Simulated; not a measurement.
# Rh4Ti4As4, a composed functional: a self-consistent calculation at fixed positions

Program: an electronic-structure code (development build), plane waves with its own PAW datasets. The cell is a crystal's, with a point defect. It was generated, and needn't be a real material.

## Input

Lengths are in Å, energies in eV and positions fractional. Keys for the starting density, mixing and convergence are left out.

```yaml
crystal:
  lattice:
    - [6.201694, -0.178649, -0.110425]
    - [-0.10763, 3.85173, -0.160908]
    - [-0.1288, -0.311528, 7.525686]
  atoms:
    - { symbol: Rh, position: [0.867379, 0.257774, 0.040799] }
    - { symbol: Rh, position: [0.654312, 0.744301, 0.56828] }
    - { symbol: Rh, position: [0.369452, 0.248702, 0.477103] }
    - { symbol: Rh, position: [0.147003, 0.790205, 0.922433] }
    - { symbol: Ti, position: [0.987084, 0.206538, 0.712114] }
    - { symbol: Ti, position: [0.544293, 0.754883, 0.190055] }
    - { symbol: As, position: [0.453212, 0.254231, 0.814429] }
    - { symbol: Ti, position: [0.028053, 0.742071, 0.309104] }
    - { symbol: As, position: [0.23669, 0.234236, 0.135271] }
    - { symbol: As, position: [0.241764, 0.717637, 0.618831] }
    - { symbol: Ti, position: [0.750097, 0.291892, 0.363062] }
    - { symbol: As, position: [0.753871, 0.77631, 0.858244] }
kpoints:
  mp_grid: { grid: [3, 5, 3], shift: [0.5, 0.0, 0.0] }
magnetization:
  spin_polarized: false
scf:
  occupations: { method: fermi_dirac, width: 0.0132 }
  lower_state_search: "off"
hamiltonian:
  pseudopotentials: { kind: paw }
  xc: { exchange: r2scan, correlation: pbe }
basis:
  ecutwfc: 500
```

## Result

- Free energy: -55134.2953 eV per cell, -4594.5246 eV per atom (its zero depends on the PAW datasets)
- Energy extrapolated to zero smearing: -55134.2935 eV per cell
- Valence electrons: 176
- k-points at the start of the run: 23
- Spin: not polarised

Electrons near each atom are the smooth valence density's integral over a sphere (radii in Å: Rh 1.40, Ti 1.40, As 1.40). The spheres may overlap, only waves up to 11 Å⁻¹ are summed, and the values aren't ionic charges.

| Atom | Electrons |
|---|---|
| Rh 1 | 16.73 |
| Rh 2 | 16.73 |
| Rh 3 | 16.74 |
| Rh 4 | 16.78 |
| Ti 5 | 11.10 |
| Ti 6 | 10.83 |
| As 7 | 14.13 |
| Ti 8 | 10.96 |
| As 9 | 14.64 |
| As 10 | 14.88 |
| Ti 11 | 11.40 |
| As 12 | 14.91 |

Long-wave Fourier components of the smooth valence density, as the integral over the cell of the density times exp(-iG·r), in electrons:

| h k l | d, Å | Re | Im |
|---|---|---|---|
| 0 0 1 | 7.502 | 2.75 | 12.2 |
| 1 0 0 | 6.191 | 0.41 | -4.26 |
| 1 0 -1 | 4.868 | 18.3 | 4.72 |
| 1 0 1 | 4.687 | 21.5 | -0.13 |
| 0 1 0 | 3.837 | 2.54 | -0.08 |
| 0 0 2 | 3.751 | 6.16 | -0.51 |
| 0 1 -1 | 3.539 | 19.4 | -10.2 |
| 1 -1 0 | 3.351 | 10.4 | -5.15 |
| 0 1 1 | 3.304 | -5.41 | -1.92 |
| 1 0 -2 | 3.264 | 11.5 | -4.34 |
| 1 1 0 | 3.179 | -3.53 | 1.30 |
| 1 0 2 | 3.155 | -14.0 | 1.30 |
| 1 -1 1 | 3.122 | -3.01 | 6.71 |
| 2 0 0 | 3.095 | -17.8 | -0.85 |

This state isn't known to be the ground state.
